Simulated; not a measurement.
# O4Cl2Tl2Bi2, PBE: a self-consistent calculation at fixed positions

Program: an electronic-structure code (development build), plane waves with its own PAW datasets. The cell is a known structure type with other elements put in, at an estimated volume. It was generated, and needn't be a real material.

## Input

Lengths are in Å, energies in eV and positions fractional. Keys for the starting density, mixing and convergence are left out.

```yaml
crystal:
  lattice:
    - [7.785279, 0.0, 0.0]
    - [0.0, 4.247439, 0.0]
    - [-1.242579, 0.0, 6.091659]
  atoms:
    - { symbol: O, position: [0.864, 0.25, 0.513] }
    - { symbol: O, position: [0.136, 0.75, 0.487] }
    - { symbol: O, position: [0.4, 0.25, 0.555] }
    - { symbol: O, position: [0.6, 0.75, 0.445] }
    - { symbol: Cl, position: [0.8182, 0.75, 0.036] }
    - { symbol: Cl, position: [0.1818, 0.25, 0.964] }
    - { symbol: Tl, position: [0.9092, 0.75, 0.6637] }
    - { symbol: Tl, position: [0.0908, 0.25, 0.3363] }
    - { symbol: Bi, position: [0.5954, 0.25, 0.3101] }
    - { symbol: Bi, position: [0.4046, 0.75, 0.6899] }
kpoints:
  mp_grid: { grid: [3, 4, 3], shift: [0.5, 0.5, 0.0] }
magnetization:
  spin_polarized: false
scf:
  occupations: { method: fermi_dirac }
  lower_state_search: "off"
hamiltonian:
  pseudopotentials: { kind: paw }
  xc: pbe
basis:
  ecutwfc: 420
```

## Result

- Free energy: -52108.4065 eV per cell, -5210.8407 eV per atom (its zero depends on the PAW datasets)
- Energy extrapolated to zero smearing: -52108.3423 eV per cell
- Valence electrons: 94
- k-points at the start of the run: 10
- Spin: not polarised

Electrons near each atom are the smooth valence density's integral over a sphere (radii in Å: O 0.95, Cl 1.28, Tl 1.40, Bi 1.40). The spheres may overlap, only waves up to 11 Å⁻¹ are summed, and the values aren't ionic charges.

| Atom | Electrons |
|---|---|
| O 1 | 5.60 |
| O 2 | 5.60 |
| O 3 | 5.62 |
| O 4 | 5.62 |
| Cl 5 | 6.20 |
| Cl 6 | 6.20 |
| Tl 7 | 11.29 |
| Tl 8 | 11.29 |
| Bi 9 | 12.67 |
| Bi 10 | 12.67 |

Long-wave Fourier components of the smooth valence density, as its integral over the cell times exp(-iG·r), in electrons:

| h k l | d, Å | Re | Im |
|---|---|---|---|
| 1 0 0 | 7.628 | 1.21 | 0.00 |
| 0 0 1 | 6.092 | -30.5 | 0.00 |
| 1 0 -1 | 5.305 | -2.56 | 0.00 |
| 1 0 1 | 4.355 | 9.57 | 0.00 |
| 2 0 0 | 3.814 | 9.82 | 0.00 |
| 1 1 0 | 3.711 | -4.94 | 0.00 |
| 1 -1 0 | 3.711 | 4.94 | 0.00 |
| 2 0 -1 | 3.570 | 18.1 | 0.00 |
| 0 1 1 | 3.484 | -24.4 | 0.00 |
| 0 1 -1 | 3.484 | 24.4 | 0.00 |
| 1 1 -1 | 3.316 | -9.21 | 0.00 |
| 1 -1 -1 | 3.316 | 9.21 | 0.00 |
| 1 0 -2 | 3.046 | 5.80 | 0.00 |
| 0 0 2 | 3.046 | 4.13 | 0.00 |

This state isn't known to be the ground state.
